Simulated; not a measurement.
# TeGe, PBE: a self-consistent calculation at fixed positions

Program: an electronic-structure code (development build), plane waves with its own PAW datasets. The cell is a known structure type with other elements put in, at an estimated volume. It was generated, and needn't be a real material.

## Input

Lengths are in Å, energies in eV and positions fractional. Keys for the starting density, mixing and convergence are left out.

```yaml
crystal:
  lattice:
    - [0.0, 2.858943, 2.858943]
    - [2.858943, 0.0, 2.858943]
    - [2.858943, 2.858943, 0.0]
  atoms:
    - { symbol: Te, position: [0.0, 0.0, 0.0] }
    - { symbol: Ge, position: [0.5, 0.5, 0.5] }
kpoints:
  mp_grid: { grid: [5, 5, 5], shift: [0.0, 0.0, 0.0] }
magnetization:
  spin_polarized: false
scf:
  occupations: { method: fermi_dirac }
  lower_state_search: "off"
hamiltonian:
  pseudopotentials: { kind: paw }
  xc: pbe
basis:
  ecutwfc: 420
```

## Result

- Free energy: -11274.8714 eV per cell, -5637.4357 eV per atom (its zero depends on the PAW datasets)
- Energy extrapolated to zero smearing: -11274.8604 eV per cell
- Valence electrons: 30
- k-points at the start of the run: 10
- Spin: not polarised

Electrons near each atom are the smooth valence density's integral over a sphere (radii in Å: Te 1.40, Ge 1.40). The spheres may overlap, only waves up to 11 Å⁻¹ are summed, and the values aren't ionic charges.

| Atom | Electrons |
|---|---|
| Te 1 | 14.10 |
| Ge 2 | 12.80 |

Long-wave Fourier components of the smooth valence density, as its integral over the cell times exp(-iG·r), in electrons:

| h k l | d, Å | Re | Im |
|---|---|---|---|
| 0 0 1 | 3.301 | 0.02 | 0.00 |
| 0 1 0 | 3.301 | 0.02 | 0.00 |
| 1 0 0 | 3.301 | 0.02 | 0.00 |
| 1 1 1 | 3.301 | 0.02 | 0.00 |
| 0 1 1 | 2.859 | 18.3 | 0.00 |
| 1 0 1 | 2.859 | 18.3 | 0.00 |
| 1 1 0 | 2.859 | 18.3 | 0.00 |
| 0 1 -1 | 2.022 | 13.4 | 0.00 |
| 1 0 -1 | 2.022 | 13.4 | 0.00 |
| 1 1 2 | 2.022 | 13.4 | 0.00 |
| 1 2 1 | 2.022 | 13.4 | 0.00 |
| 1 -1 0 | 2.022 | 13.4 | 0.00 |
| 2 1 1 | 2.022 | 13.4 | 0.00 |
| 0 1 2 | 1.724 | -1.62 | 0.00 |

This state isn't known to be the ground state.
